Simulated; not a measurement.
# S8Pd2P2Na2, r2SCAN: a self-consistent calculation at fixed positions

Program: an electronic-structure code (development build), plane waves with its own PAW datasets. The cell is strained, with displaced atoms. It was generated, and needn't be a real material.

## Input

Lengths are in Å, energies in eV and positions fractional. Keys for the starting density, mixing and convergence are left out.

```yaml
crystal:
  lattice:
    - [0.002868, 7.363585, 0.003764]
    - [7.373314, 0.002868, -0.001779]
    - [3.68958, 3.680077, -6.163855]
  atoms:
    - { symbol: S, position: [0.292153, 0.488296, 0.723983] }
    - { symbol: S, position: [0.497464, 0.992981, 0.72219] }
    - { symbol: S, position: [0.018087, 0.825301, 0.712495] }
    - { symbol: S, position: [0.798856, 0.270137, 0.729048] }
    - { symbol: S, position: [0.181717, 0.691255, 0.301821] }
    - { symbol: S, position: [0.020001, 0.214555, 0.263107] }
    - { symbol: S, position: [0.515578, 0.982489, 0.281807] }
    - { symbol: S, position: [0.710673, 0.492684, 0.297406] }
    - { symbol: Pd, position: [0.001983, 0.498171, 0.00011] }
    - { symbol: Pd, position: [0.494089, 0.003912, 0.998608] }
    - { symbol: P, position: [0.247348, 0.731652, 0.513101] }
    - { symbol: P, position: [0.753395, 0.256055, 0.496135] }
    - { symbol: Na, position: [0.259732, 0.252159, 0.49375] }
    - { symbol: Na, position: [0.748137, 0.745302, 0.525651] }
kpoints:
  mp_grid: { grid: [3, 3, 3], shift: [0.0, 0.0, 0.5] }
magnetization:
  spin_polarized: false
scf:
  occupations: { method: fermi_dirac }
  lower_state_search: "off"
hamiltonian:
  pseudopotentials: { kind: paw }
  xc: r2scan
basis:
  ecutwfc: 500
```

## Result

- Free energy: -25722.3121 eV per cell, -1837.3080 eV per atom (its zero depends on the PAW datasets)
- Energy extrapolated to zero smearing: -25722.3120 eV per cell
- Valence electrons: 112
- k-points at the start of the run: 14
- Spin: not polarised

Electrons near each atom are the smooth valence density's integral over a sphere (radii in Å: S 1.32, Pd 1.40, P 1.39, Na 1.40). The spheres may overlap, only waves up to 11 Å⁻¹ are summed, and the values aren't ionic charges.

| Atom | Electrons |
|---|---|
| S 1 | 5.58 |
| S 2 | 5.55 |
| S 3 | 5.42 |
| S 4 | 5.47 |
| S 5 | 5.38 |
| S 6 | 5.45 |
| S 7 | 5.52 |
| S 8 | 5.67 |
| Pd 9 | 17.52 |
| Pd 10 | 17.53 |
| P 11 | 5.51 |
| P 12 | 5.63 |
| Na 13 | 8.17 |
| Na 14 | 8.15 |

Long-wave Fourier components of the smooth valence density, as the integral over the cell of the density times exp(-iG·r), in electrons:

| h k l | d, Å | Re | Im |
|---|---|---|---|
| 0 1 1 | 6.330 | -0.06 | 0.25 |
| 0 1 0 | 6.327 | 0.10 | -1.14 |
| 1 0 0 | 6.325 | 0.59 | -1.34 |
| 1 0 1 | 6.319 | 0.06 | -1.32 |
| 0 0 1 | 6.165 | 0.58 | 1.58 |
| 1 1 1 | 5.212 | -34.5 | 0.42 |
| 1 -1 0 | 5.208 | -34.3 | 0.65 |
| 1 1 0 | 3.981 | -34.4 | 0.60 |
| 1 -1 -1 | 3.981 | -34.5 | -0.32 |
| 1 1 2 | 3.980 | -35.9 | 1.52 |
| 1 -1 1 | 3.976 | -35.0 | 1.56 |
| 0 2 1 | 3.687 | 37.7 | -0.54 |
| 2 0 1 | 3.682 | 37.1 | -0.57 |
| 0 1 2 | 3.591 | 0.61 | -1.21 |

This state isn't known to be the ground state.
